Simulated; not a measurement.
# LiOsF6, PBE: a self-consistent calculation at fixed positions

Program: an electronic-structure code (development build), plane waves with its own PAW datasets. The cell is a known structure type with other elements put in, at an estimated volume. It was generated, and needn't be a real material.

## Input

Lengths are in Å, energies in eV and positions fractional. Keys for the starting density, mixing and convergence are left out.

```yaml
crystal:
  lattice:
    - [2.550241, 4.417147, 0.0]
    - [-2.550241, 4.417147, 0.0]
    - [-2.550241, 1.472379, 4.576999]
  atoms:
    - { symbol: Li, position: [0.5, 0.0, 0.5] }
    - { symbol: Os, position: [0.0, 0.0, 0.0] }
    - { symbol: F, position: [0.238, 0.1248, 0.7609] }
    - { symbol: F, position: [0.6372, 0.4771, 0.7609] }
    - { symbol: F, position: [0.8857, 0.8763, 0.7609] }
    - { symbol: F, position: [0.762, 0.8752, 0.2391] }
    - { symbol: F, position: [0.3628, 0.5229, 0.2391] }
    - { symbol: F, position: [0.1143, 0.1237, 0.2391] }
kpoints:
  mp_grid: { grid: [4, 5, 4], shift: [0.0, 0.5, 0.0] }
magnetization:
  spin_polarized: false
scf:
  occupations: { method: gaussian, width: 0.0214 }
  lower_state_search: "off"
hamiltonian:
  pseudopotentials: { kind: paw }
  xc: pbe
basis:
  ecutwfc: 420
```

## Result

- Free energy: -16438.8996 eV per cell, -2054.8624 eV per atom (its zero depends on the PAW datasets)
- Energy extrapolated to zero smearing: -16438.8963 eV per cell
- Valence electrons: 61
- k-points at the start of the run: 42
- Spin: not polarised

Electrons near each atom are the smooth valence density's integral over a sphere (radii in Å: Li 1.40, Os 1.40, F 0.96). The spheres may overlap, only waves up to 11 Å⁻¹ are summed, and the values aren't ionic charges.

| Atom | Electrons |
|---|---|
| Li 1 | 3.18 |
| Os 2 | 15.76 |
| F 3 | 6.72 |
| F 4 | 6.72 |
| F 5 | 6.72 |
| F 6 | 6.72 |
| F 7 | 6.72 |
| F 8 | 6.72 |

Long-wave Fourier components of the smooth valence density, as its integral over the cell times exp(-iG·r), in electrons:

| h k l | d, Å | Re | Im |
|---|---|---|---|
| 0 0 1 | 4.577 | 12.2 | 0.00 |
| 0 1 1 | 4.205 | 11.4 | 0.00 |
| 1 0 0 | 4.205 | 11.4 | 0.00 |
| 1 1 0 | 4.205 | 11.4 | 0.00 |
| 0 1 0 | 3.715 | 17.5 | 0.00 |
| 1 0 -1 | 3.715 | 17.5 | 0.00 |
| 1 1 1 | 3.715 | 17.5 | 0.00 |
| 1 0 1 | 2.711 | 5.47 | 0.00 |
| 1 1 -1 | 2.711 | 5.48 | 0.00 |
| 0 1 2 | 2.711 | 5.48 | 0.00 |
| 1 -1 -1 | 2.550 | -4.63 | 0.00 |
| 1 2 1 | 2.550 | -4.62 | 0.00 |
| 2 1 0 | 2.550 | -4.62 | 0.00 |
| 0 1 -1 | 2.332 | 3.88 | 0.00 |

This state isn't known to be the ground state.
